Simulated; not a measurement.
# Na3Bi3O3V, PBE: a self-consistent calculation at fixed positions

Program: an electronic-structure code (development build), plane waves with its own PAW datasets. The cell is a known structure type with other elements put in, at an estimated volume. It was generated, and needn't be a real material.

## Input

Lengths are in Å, energies in eV and positions fractional. Keys for the starting density, mixing and convergence are left out.

```yaml
crystal:
  lattice:
    - [6.55521, 0.0, 0.0]
    - [0.0, 3.608824, -5.191752]
    - [-3.049322, 1.930092, 5.191752]
  atoms:
    - { symbol: Na, position: [0.3175, 0.7725, 0.545] }
    - { symbol: Bi, position: [0.6908, 0.1754, 0.0434] }
    - { symbol: Bi, position: [0.6908, 0.6474, 0.8228] }
    - { symbol: Bi, position: [0.6908, 0.868, 0.5154] }
    - { symbol: O, position: [0.1533, 0.7458, 0.8452] }
    - { symbol: O, position: [0.1533, 0.3081, 0.0539] }
    - { symbol: O, position: [0.1533, 0.0994, 0.4075] }
    - { symbol: V, position: [0.0, 0.0, 0.0], spin: 2.0 }
    - { symbol: Na, position: [0.7953, 0.2651, 0.5302] }
    - { symbol: Na, position: [0.47, 0.49, 0.98] }
kpoints:
  mp_grid: { grid: [4, 4, 4], shift: [0.0, 0.0, 0.0] }
magnetization:
  spin_polarized: true
scf:
  occupations: { method: tetrahedron }
hamiltonian:
  pseudopotentials: { kind: paw }
  xc: pbe
basis:
  ecutwfc: 420
```

## Result

- Free energy: -46254.3156 eV per cell, -4625.4316 eV per atom (its zero depends on the PAW datasets)
- Valence electrons: 103
- k-points at the start of the run: 36 (the crystal's symmetry wasn't imposed)
- Spin: collinear
- Total spin moment of the cell: about 1.0 μB

Electrons near each atom are the smooth valence density's integral over a sphere (radii in Å: Na 1.40, Bi 1.40, O 0.95, V 1.40). The spheres may overlap, only waves up to 11 Å⁻¹ are summed, and the values aren't ionic charges. The spin moments are the program's own, from other spheres that don't overlap.

| Atom | Electrons | Spin moment, μB |
|---|---|---|
| Na 1 | 8.58 | 0.01 |
| Bi 2 | 13.20 | 0.03 |
| Bi 3 | 13.20 | 0.03 |
| Bi 4 | 13.20 | 0.03 |
| O 5 | 5.46 | 0.13 |
| O 6 | 5.46 | 0.13 |
| O 7 | 5.46 | 0.13 |
| V 8 | 13.22 | 0.11 |
| Na 9 | 8.63 | 0.00 |
| Na 10 | 8.70 | 0.01 |

Long-wave Fourier components of the smooth valence density, as its integral over the cell times exp(-iG·r), in electrons:

| h k l | d, Å | Re | Im |
|---|---|---|---|
| 1 0 0 | 5.445 | -1.35 | 18.5 |
| 0 1 0 | 5.192 | 12.0 | 4.20 |
| 1 0 -1 | 5.192 | 12.0 | 4.20 |
| 0 1 -1 | 5.192 | 12.0 | -4.20 |
| 0 0 1 | 4.548 | 11.3 | 12.3 |
| 1 -1 0 | 4.548 | 11.3 | 12.3 |
| 1 1 -1 | 4.548 | 11.3 | 12.3 |
| 1 1 0 | 3.273 | 19.8 | -5.24 |
| 1 -1 1 | 3.273 | 19.8 | -5.24 |
| 2 0 -1 | 3.273 | 19.8 | -5.24 |
| 1 -1 -1 | 3.161 | 13.3 | -7.54 |
| 1 1 -2 | 3.161 | 13.3 | 7.54 |
| 0 2 -1 | 3.161 | 13.3 | -7.54 |
| 1 0 1 | 2.805 | -1.71 | -4.18 |

This state isn't known to be the ground state.
